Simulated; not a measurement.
# SeAsH, r2SCAN: a self-consistent calculation at fixed positions

Program: an electronic-structure code (development build), plane waves with its own PAW datasets. The system is an isolated atom, molecule or cluster in a periodic box.

## Input

Lengths are in Å, energies in eV and positions fractional. Keys for the starting density, mixing and convergence are left out.

```yaml
crystal:
  lattice:
    - [7.775288, 0.0, 0.0]
    - [0.0, 9.407886, 0.0]
    - [0.0, 0.0, 9.690926]
  atoms:
    - { symbol: Se, position: [0.479067039, 0.391212682, 0.380235133], spin: 1.0 }
    - { symbol: As, position: [0.477368041, 0.457484082, 0.619764867], spin: 1.0 }
    - { symbol: H, position: [0.522631959, 0.608787318, 0.597342521], spin: 0.0 }
kpoints:
  mp_grid: { grid: [1, 1, 1], shift: [0.0, 0.0, 0.0] }
magnetization:
  spin_polarized: true
scf:
  occupations: { method: fermi_dirac }
hamiltonian:
  pseudopotentials: { kind: paw }
  xc: r2scan
basis:
  ecutwfc: 500
```

## Result

- Free energy: -10356.7431 eV per cell, -3452.2477 eV per atom (its zero depends on the PAW datasets)
- Energy extrapolated to zero smearing: -10356.7344 eV per cell
- Valence electrons: 32
- k-points at the start of the run: 1
- Spin: collinear
- Total spin moment of the cell: about 0.0 μB

Electrons near each atom are the smooth valence density's integral over a sphere (radii in Å: Se 1.40, As 1.40, H 0.66). The spheres may overlap, only waves up to 11 Å⁻¹ are summed, and the values aren't ionic charges. The spin moments are the program's own, from other spheres that don't overlap.

| Atom | Electrons | Spin moment, μB |
|---|---|---|
| Se 1 | 14.77 | 0.24 |
| As 2 | 13.97 | -0.03 |
| H 3 | 0.73 | 0.00 |

Long-wave Fourier components of the smooth valence density, as its integral over the cell times exp(-iG·r), in electrons:

| h k l | d, Å | Re | Im |
|---|---|---|---|
| 0 0 1 | 9.691 | -22.4 | -0.32 |
| 0 1 0 | 9.408 | -26.2 | -12.8 |
| 1 0 0 | 7.775 | -29.6 | -3.82 |
| 0 1 1 | 6.750 | 14.3 | 7.44 |
| 0 1 -1 | 6.750 | 22.6 | 10.5 |
| 1 0 1 | 6.065 | 20.7 | 2.97 |
| 1 0 -1 | 6.065 | 20.8 | 2.36 |
| 1 1 0 | 5.993 | 22.5 | 15.0 |
| 1 -1 0 | 5.993 | 26.2 | -8.75 |
| 1 1 1 | 5.097 | -12.2 | -8.70 |
| 1 1 -1 | 5.097 | -19.5 | -12.3 |
| 1 -1 1 | 5.097 | -22.5 | 7.10 |
| 1 -1 -1 | 5.097 | -14.3 | 5.12 |
| 0 0 2 | 4.846 | 2.08 | 0.40 |

This state isn't known to be the ground state.
